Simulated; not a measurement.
# Cu4Cl8H4, PBE +U: a self-consistent calculation at fixed positions

Program: an electronic-structure code (development build), plane waves with its own PAW datasets. The cell is a known structure type with other elements put in, at an estimated volume. It was generated, and needn't be a real material.

## Input

Lengths are in Å, energies in eV and positions fractional. Keys for the starting density, mixing and convergence are left out.

```yaml
crystal:
  lattice:
    - [6.06238781, 0.0, 0.0]
    - [3.0311944, -5.83126842, 0.0]
    - [0.59365852, 0.0, -9.65645165]
  atoms:
    - { symbol: Cu, position: [0.32971, 0.73732, 0.42199], spin: 1.0 }
    - { symbol: Cu, position: [0.93297, 0.73732, 0.07801], spin: 1.0 }
    - { symbol: Cu, position: [0.67029, 0.26268, 0.57801], spin: 1.0 }
    - { symbol: Cu, position: [0.06703, 0.26268, 0.92199], spin: 1.0 }
    - { symbol: Cl, position: [0.96452, 0.77844, 0.41871] }
    - { symbol: Cl, position: [0.25704, 0.77844, 0.08129] }
    - { symbol: Cl, position: [0.03548, 0.22156, 0.58129] }
    - { symbol: Cl, position: [0.74296, 0.22156, 0.91871] }
    - { symbol: Cl, position: [0.43754, 0.63738, 0.643] }
    - { symbol: Cl, position: [0.92508, 0.63738, 0.857] }
    - { symbol: Cl, position: [0.56246, 0.36262, 0.357] }
    - { symbol: Cl, position: [0.07492, 0.36262, 0.143] }
    - { symbol: H, position: [0.418, 0.88, 0.367] }
    - { symbol: H, position: [0.702, 0.88, 0.133] }
    - { symbol: H, position: [0.582, 0.12, 0.633] }
    - { symbol: H, position: [0.298, 0.12, 0.867] }
kpoints:
  mp_grid: { grid: [4, 3, 2], shift: [0.5, 0.5, 0.5] }
magnetization:
  spin_polarized: true
scf:
  occupations: { method: fermi_dirac }
  lower_state_search: "off"
hamiltonian:
  pseudopotentials: { kind: paw }
  xc: pbe
  hubbard:
    projectors: all-electron-ortho-atomic
    sites: [{ species: Cu, l: d, u_eff: 5.31 }]
basis:
  ecutwfc: 420
```

## Result

- Free energy: -35192.4553 eV per cell, -2199.5285 eV per atom (its zero depends on the PAW datasets)
- Energy extrapolated to zero smearing: -35192.3015 eV per cell
- Valence electrons: 136
- k-points at the start of the run: 12
- Spin: collinear, with every site's spin moment under 0.01 μB

Electrons near each atom are the smooth valence density's integral over a sphere (radii in Å: Cu 1.40, Cl 1.28, H 0.66). The spheres may overlap, only waves up to 11 Å⁻¹ are summed, and the values aren't ionic charges.

| Atom | Electrons |
|---|---|
| Cu 1 | 19.02 |
| Cu 2 | 19.02 |
| Cu 3 | 19.02 |
| Cu 4 | 19.02 |
| Cl 5 | 6.16 |
| Cl 6 | 6.16 |
| Cl 7 | 6.16 |
| Cl 8 | 6.16 |
| Cl 9 | 6.17 |
| Cl 10 | 6.17 |
| Cl 11 | 6.17 |
| Cl 12 | 6.17 |
| H 13 | 0.67 |
| H 14 | 0.67 |
| H 15 | 0.67 |
| H 16 | 0.67 |

Long-wave Fourier components of the smooth valence density, as its integral over the cell times exp(-iG·r), in electrons:

| h k l | d, Å | Re | Im |
|---|---|---|---|
| 0 1 0 | 5.831 | -14.1 | 0.00 |
| 1 0 0 | 5.371 | 23.1 | 0.00 |
| 1 1 0 | 5.371 | 23.1 | 0.00 |
| 0 1 1 | 4.992 | 30.9 | 0.00 |
| 0 1 -1 | 4.992 | -30.9 | 0.00 |
| 0 0 2 | 4.828 | 43.5 | 0.00 |
| 1 0 1 | 4.806 | 32.9 | 0.00 |
| 1 1 1 | 4.806 | -32.9 | 0.00 |
| 1 0 -1 | 4.589 | 55.3 | 0.00 |
| 1 1 -1 | 4.589 | -55.3 | 0.00 |
| 0 1 2 | 3.719 | 1.33 | 0.00 |
| 0 1 -2 | 3.719 | 1.33 | 0.00 |
| 1 0 2 | 3.692 | 31.2 | 0.00 |
| 1 1 2 | 3.692 | 31.2 | 0.00 |

This state isn't known to be the ground state.
